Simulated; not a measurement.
# Co2ScSn, a composed functional +U: a self-consistent calculation at fixed positions

Program: an electronic-structure code (development build), plane waves with its own PAW datasets. The cell is disordered. It was generated, and needn't be a real material.

## Input

Lengths are in Å, energies in eV and positions fractional. Keys for the starting density, mixing and convergence are left out.

```yaml
crystal:
  lattice:
    - [3.945405, -0.55048, 0.541443]
    - [-0.452559, 3.897115, -0.641741]
    - [0.205707, -0.604567, 4.343955]
  atoms:
    - { symbol: Co, position: [0.913598, 0.065011, 0.632463] }
    - { symbol: Co, position: [0.436328, 0.312735, 0.847586] }
    - { symbol: Sc, position: [0.334573, 0.630187, 0.447835] }
    - { symbol: Sn, position: [0.020111, 0.830828, 0.052847] }
kpoints:
  mp_grid: { grid: [5, 5, 4], shift: [0.0, 0.5, 0.5] }
magnetization:
  spin_polarized: false
scf:
  occupations: { method: fermi_dirac }
  lower_state_search: "off"
hamiltonian:
  pseudopotentials: { kind: paw }
  xc: { exchange: rpw86, correlation: pbe }
  hubbard:
    projectors: all-electron-ortho-atomic
    sites: [{ species: Co, l: d, u_eff: 6.54 }]
basis:
  ecutwfc: 420
```

## Result

- Free energy: -18524.0722 eV per cell, -4631.0180 eV per atom (its zero depends on the PAW datasets)
- Energy extrapolated to zero smearing: -18524.0317 eV per cell
- Valence electrons: 59
- k-points at the start of the run: 50
- Spin: not polarised

Electrons near each atom are the smooth valence density's integral over a sphere (radii in Å: Co 1.39, Sc 1.40, Sn 1.40). The spheres may overlap, only waves up to 11 Å⁻¹ are summed, and the values aren't ionic charges.

| Atom | Electrons |
|---|---|
| Co 1 | 17.11 |
| Co 2 | 17.00 |
| Sc 3 | 9.88 |
| Sn 4 | 12.66 |

Eigenvalues of the Hubbard occupation matrices (for one spin):

- Co 1 3d: 0.43 0.87 0.91 0.92 0.94
- Co 2 3d: 0.44 0.87 0.90 0.92 0.95

Long-wave Fourier components of the smooth valence density, as the integral over the cell of the density times exp(-iG·r), in electrons:

| h k l | d, Å | Re | Im |
|---|---|---|---|
| 0 0 1 | 4.154 | 0.71 | 16.6 |
| 1 0 0 | 3.842 | 4.97 | -6.04 |
| 0 1 0 | 3.697 | 7.06 | -4.57 |
| 0 1 -1 | 3.210 | -20.5 | -5.85 |
| 1 -1 0 | 3.021 | 17.8 | -0.10 |
| 1 0 1 | 3.020 | -6.27 | -6.27 |
| 1 -1 1 | 2.919 | 3.84 | -12.2 |
| 1 0 -1 | 2.656 | -1.08 | -0.16 |
| 0 1 1 | 2.461 | 11.9 | 3.17 |
| 1 1 0 | 2.409 | 19.8 | 19.1 |
| 1 1 -1 | 2.171 | -0.26 | 3.63 |
| 1 -1 -1 | 2.144 | 4.01 | -28.9 |
| 0 0 2 | 2.077 | 3.47 | -1.36 |
| 0 1 -2 | 2.055 | -5.42 | 25.3 |

This state isn't known to be the ground state. Spin polarisation was switched off, and a magnetic state may lie much lower.
